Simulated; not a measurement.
# In4Li4, PBE: a self-consistent calculation at fixed positions

Program: an electronic-structure code (development build), plane waves with its own PAW datasets. The cell is strained, with displaced atoms. It was generated, and needn't be a real material.

## Input

Lengths are in Å, energies in eV and positions fractional. Keys for the starting density, mixing and convergence are left out.

```yaml
crystal:
  lattice:
    - [-3.355712, 6.640489, 3.038185]
    - [3.617173, -0.070145, 3.439935]
    - [3.647258, 3.516133, -0.10023]
  atoms:
    - { symbol: In, position: [0.996904, 0.996289, 0.010801] }
    - { symbol: In, position: [0.504862, 0.504256, 0.007058] }
    - { symbol: In, position: [0.122329, 0.382339, 0.248792] }
    - { symbol: In, position: [0.617442, 0.8777, 0.260363] }
    - { symbol: Li, position: [0.251788, 0.749347, 0.506458] }
    - { symbol: Li, position: [0.756768, 0.253321, 0.493039] }
    - { symbol: Li, position: [0.379782, 0.126965, 0.745585] }
    - { symbol: Li, position: [0.868061, 0.622079, 0.747879] }
kpoints:
  mp_grid: { grid: [3, 4, 4], shift: [0.5, 0.5, 0.0] }
magnetization:
  spin_polarized: false
scf:
  occupations: { method: fermi_dirac }
  lower_state_search: "off"
hamiltonian:
  pseudopotentials: { kind: paw }
  xc: pbe
basis:
  ecutwfc: 420
```

## Result

- Free energy: -23212.1812 eV per cell, -2901.5226 eV per atom (its zero depends on the PAW datasets)
- Energy extrapolated to zero smearing: -23212.1507 eV per cell
- Valence electrons: 64
- k-points at the start of the run: 24
- Spin: not polarised

Electrons near each atom are the smooth valence density's integral over a sphere (radii in Å: In 1.40, Li 1.40). The spheres may overlap, only waves up to 11 Å⁻¹ are summed, and the values aren't ionic charges.

| Atom | Electrons |
|---|---|
| In 1 | 11.48 |
| In 2 | 11.50 |
| In 3 | 11.49 |
| In 4 | 11.50 |
| Li 5 | 2.56 |
| Li 6 | 2.57 |
| Li 7 | 2.54 |
| Li 8 | 2.57 |

Long-wave Fourier components of the smooth valence density, as its integral over the cell times exp(-iG·r), in electrons:

| h k l | d, Å | Re | Im |
|---|---|---|---|
| 1 0 0 | 7.555 | -0.30 | 0.46 |
| 0 1 1 | 4.319 | -0.41 | -0.04 |
| 1 0 1 | 4.288 | 0.33 | -0.13 |
| 0 1 0 | 4.220 | -0.30 | 0.65 |
| 0 0 1 | 4.136 | 14.1 | -15.8 |
| 1 -1 0 | 4.092 | 13.5 | 14.7 |
| 1 1 1 | 3.969 | 15.0 | 13.3 |
| 2 0 0 | 3.777 | 15.0 | -13.9 |
| 1 -1 -1 | 3.563 | 0.06 | -0.77 |
| 2 0 1 | 3.423 | -0.03 | -2.11 |
| 1 1 0 | 3.378 | -0.01 | -0.34 |
| 1 0 -1 | 3.201 | 0.50 | 0.17 |
| 2 -1 0 | 3.189 | 0.28 | 0.40 |
| 2 1 1 | 3.037 | 0.37 | 1.10 |

This state isn't known to be the ground state.
